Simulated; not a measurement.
# Si4V2Pr2, PBE +U: a self-consistent calculation at fixed positions

Program: an electronic-structure code (development build), plane waves with its own PAW datasets. The cell is a known structure type with other elements put in, at an estimated volume. It was generated, and needn't be a real material.

## Input

Lengths are in Å, energies in eV and positions fractional. Keys for the starting density, mixing and convergence are left out.

```yaml
crystal:
  lattice:
    - [4.5296338, 0.0, 0.0]
    - [0.0, 4.10919108, 0.0]
    - [-1.78244336, 0.0, 8.18873987]
  atoms:
    - { symbol: Si, position: [0.0336, 0.25, 0.0899] }
    - { symbol: Si, position: [0.9664, 0.75, 0.9101] }
    - { symbol: V, position: [0.1179, 0.25, 0.3877], spin: 2.0 }
    - { symbol: V, position: [0.8821, 0.75, 0.6123], spin: 2.0 }
    - { symbol: Pr, position: [0.4122, 0.25, 0.7988], spin: 2.0 }
    - { symbol: Pr, position: [0.5878, 0.75, 0.2012], spin: 2.0 }
    - { symbol: Si, position: [0.6697, 0.25, 0.4926] }
    - { symbol: Si, position: [0.3303, 0.75, 0.5074] }
kpoints:
  mp_grid: { grid: [4, 5, 3], shift: [0.0, 0.5, 0.0] }
magnetization:
  spin_polarized: true
scf:
  occupations: { method: methfessel_paxton, width: 0.0335 }
hamiltonian:
  pseudopotentials: { kind: paw }
  xc: pbe
  hubbard:
    projectors: all-electron-ortho-atomic
    sites:
      - { species: Pr, l: f, u: 6.54, j: 0.99 }
      - { species: V, l: d, u: 4.71, j: 0.96 }
basis:
  ecutwfc: 420
```

## Result

- Free energy: -22233.6247 eV per cell, -2779.2031 eV per atom (its zero depends on the PAW datasets)
- Energy extrapolated to zero smearing: -22233.6248 eV per cell
- Valence electrons: 68
- k-points at the start of the run: 31 (the crystal's symmetry wasn't imposed)
- Spin: collinear
- Total spin moment of the cell: about 5.6 μB

Electrons near each atom are the smooth valence density's integral over a sphere (radii in Å: Si 1.40, V 1.40, Pr 1.40). The spheres may overlap, only waves up to 11 Å⁻¹ are summed, and the values aren't ionic charges. The spin moments are the program's own, from other spheres that don't overlap.

| Atom | Electrons | Spin moment, μB |
|---|---|---|
| Si 1 | 3.39 | -0.01 |
| Si 2 | 3.39 | -0.02 |
| V 3 | 12.52 | 1.57 |
| V 4 | 12.53 | 2.36 |
| Pr 5 | 10.40 | 0.08 |
| Pr 6 | 10.41 | 0.07 |
| Si 7 | 3.81 | 0.01 |
| Si 8 | 3.81 | 0.00 |

Long-wave Fourier components of the smooth valence density, as its integral over the cell times exp(-iG·r), in electrons:

| h k l | d, Å | Re | Im |
|---|---|---|---|
| 0 0 1 | 8.189 | -12.7 | 0.01 |
| 1 0 0 | 4.426 | 3.19 | -0.01 |
| 1 0 -1 | 4.294 | -9.08 | 0.00 |
| 0 1 0 | 4.109 | 0.00 | 0.03 |
| 0 0 2 | 4.094 | -3.98 | -0.01 |
| 0 1 1 | 3.673 | -0.87 | 0.00 |
| 0 1 -1 | 3.673 | 0.87 | 0.00 |
| 1 0 1 | 3.587 | -11.4 | -0.01 |
| 1 0 -2 | 3.386 | -4.22 | 0.01 |
| 1 1 0 | 3.011 | -15.6 | 0.00 |
| 1 -1 0 | 3.011 | 15.6 | 0.00 |
| 1 1 -1 | 2.969 | 22.5 | 0.00 |
| 1 -1 -1 | 2.969 | -22.5 | 0.01 |
| 0 1 2 | 2.900 | 20.6 | -0.01 |

A later search on this cell and these settings reached a lower state, so the state above isn't the ground state. An open f shell has many self-consistent states, and a run often ends in a higher one.
